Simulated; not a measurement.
# ReBa2O6Ca, PBE: a self-consistent calculation at fixed positions

Program: an electronic-structure code (development build), plane waves with its own PAW datasets. The cell is strained, with displaced atoms. It was generated, and needn't be a real material.

## Input

Lengths are in Å, energies in eV and positions fractional. Keys for the starting density, mixing and convergence are left out.

```yaml
crystal:
  lattice:
    - [-0.02643, 5.926594, -0.010737]
    - [5.850668, -0.02643, -0.001047]
    - [2.912862, 2.957707, -4.226499]
  atoms:
    - { symbol: Re, position: [0.007944, 0.019763, 0.998095] }
    - { symbol: Ba, position: [0.777121, 0.232903, 0.542094] }
    - { symbol: Ba, position: [0.237778, 0.782126, 0.501167] }
    - { symbol: O, position: [0.254779, 0.177907, 0.001881] }
    - { symbol: O, position: [0.23526, 0.730881, 0.990617] }
    - { symbol: O, position: [0.708354, 0.730277, 0.023019] }
    - { symbol: O, position: [0.770808, 0.226556, 0.009462] }
    - { symbol: O, position: [0.205572, 0.224733, 0.552353] }
    - { symbol: O, position: [0.846526, 0.81585, 0.406922] }
    - { symbol: Ca, position: [0.478239, 0.527452, 0.985222] }
kpoints:
  mp_grid: { grid: [4, 4, 4], shift: [0.0, 0.5, 0.5] }
magnetization:
  spin_polarized: false
scf:
  occupations: { method: fermi_dirac }
  lower_state_search: "off"
hamiltonian:
  pseudopotentials: { kind: paw }
  xc: pbe
basis:
  ecutwfc: 420
```

## Result

- Free energy: -27995.8082 eV per cell, -2799.5808 eV per atom (its zero depends on the PAW datasets)
- Energy extrapolated to zero smearing: -27995.7163 eV per cell
- Valence electrons: 81
- k-points at the start of the run: 32
- Spin: not polarised

Electrons near each atom are the smooth valence density's integral over a sphere (radii in Å: Re 1.40, Ba 1.40, O 0.95, Ca 1.40). The spheres may overlap, only waves up to 11 Å⁻¹ are summed, and the values aren't ionic charges.

| Atom | Electrons |
|---|---|
| Re 1 | 15.16 |
| Ba 2 | 7.41 |
| Ba 3 | 7.40 |
| O 4 | 5.86 |
| O 5 | 5.73 |
| O 6 | 5.65 |
| O 7 | 5.72 |
| O 8 | 5.74 |
| O 9 | 5.86 |
| Ca 10 | 9.36 |

Long-wave Fourier components of the smooth valence density, as the integral over the cell of the density times exp(-iG·r), in electrons:

| h k l | d, Å | Re | Im |
|---|---|---|---|
| 1 0 1 | 4.859 | 1.87 | -1.55 |
| 1 0 0 | 4.842 | 9.48 | -2.62 |
| 0 1 1 | 4.809 | 7.01 | 0.15 |
| 0 1 0 | 4.808 | 10.4 | 0.15 |
| 0 0 1 | 4.221 | 18.6 | 0.24 |
| 1 -1 0 | 4.182 | 16.6 | 2.46 |
| 1 1 1 | 4.145 | 17.1 | -2.61 |
| 1 -1 1 | 2.974 | 10.4 | 0.49 |
| 1 -1 -1 | 2.967 | 12.2 | 4.43 |
| 2 0 1 | 2.963 | 9.95 | -2.75 |
| 1 1 2 | 2.961 | 10.8 | -3.52 |
| 1 1 0 | 2.953 | 14.2 | -2.79 |
| 0 2 1 | 2.925 | 12.2 | -12.2 |
| 1 0 2 | 2.545 | 1.72 | -2.72 |

This state isn't known to be the ground state.
